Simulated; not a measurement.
# Si2OK2Pb2B, a composed functional: a self-consistent calculation at fixed positions

Program: an electronic-structure code (development build), plane waves with its own PAW datasets. The cell is a crystal's, with a point defect. It was generated, and needn't be a real material.

## Input

Lengths are in Å, energies in eV and positions fractional. Keys for the starting density, mixing and convergence are left out.

```yaml
crystal:
  lattice:
    - [2.958719, 4.849083, 0.050193]
    - [-2.719482, 4.710959, 0.118614]
    - [-0.09224, 0.13139, 7.381916]
  atoms:
    - { symbol: Si, position: [0.014188, 0.001082, 0.278608] }
    - { symbol: Si, position: [0.006618, 0.998975, 0.71941] }
    - { symbol: O, position: [0.999213, 0.999723, 0.507815] }
    - { symbol: K, position: [0.333945, 0.33315, 0.502736] }
    - { symbol: K, position: [0.664667, 0.676804, 0.496727] }
    - { symbol: Pb, position: [0.339594, 0.348608, 0.001561] }
    - { symbol: Pb, position: [0.688278, 0.659192, 0.996389] }
    - { symbol: B, position: [0.046109, 0.793316, 0.973776] }
kpoints:
  mp_grid: { grid: [4, 4, 3], shift: [0.5, 0.0, 0.5] }
magnetization:
  spin_polarized: false
scf:
  occupations: { method: fermi_dirac }
  lower_state_search: "off"
hamiltonian:
  pseudopotentials: { kind: paw }
  xc: { exchange: r2scan, correlation: pbesol }
total_charge: 1
basis:
  ecutwfc: 500
```

## Result

- Free energy: -28974.2939 eV per cell, -3621.7867 eV per atom (its zero depends on the PAW datasets)
- Energy extrapolated to zero smearing: -28974.2445 eV per cell
- Valence electrons: 62
- k-points at the start of the run: 24
- Spin: not polarised

Electrons near each atom are the smooth valence density's integral over a sphere (radii in Å: Si 1.40, O 0.95, K 1.40, Pb 1.40, B 1.15). The spheres may overlap, only waves up to 11 Å⁻¹ are summed, and the values aren't ionic charges.

| Atom | Electrons |
|---|---|
| Si 1 | 3.60 |
| Si 2 | 4.34 |
| O 3 | 5.96 |
| K 4 | 7.82 |
| K 5 | 7.82 |
| Pb 6 | 12.01 |
| Pb 7 | 11.90 |
| B 8 | 2.60 |

Long-wave Fourier components of the smooth valence density, as its integral over the cell times exp(-iG·r), in electrons:

| h k l | d, Å | Re | Im |
|---|---|---|---|
| 0 0 1 | 7.377 | 4.95 | 0.82 |
| 1 0 0 | 4.987 | -4.38 | -0.11 |
| 1 1 0 | 4.773 | -5.84 | 2.80 |
| 0 1 0 | 4.772 | -7.44 | 2.49 |
| 1 0 -1 | 4.138 | -6.37 | -0.34 |
| 1 0 1 | 4.124 | -6.53 | 0.85 |
| 0 1 1 | 4.082 | -10.5 | 2.23 |
| 1 1 1 | 4.076 | -7.72 | 2.93 |
| 1 1 -1 | 3.943 | -6.96 | 2.17 |
| 0 1 -1 | 3.936 | -9.55 | 1.68 |
| 0 0 2 | 3.688 | 32.9 | 0.36 |
| 0 1 2 | 2.976 | -11.3 | 1.26 |
| 1 1 2 | 2.971 | -8.64 | 1.93 |
| 1 0 -2 | 2.971 | -7.45 | 0.46 |

This state isn't known to be the ground state.
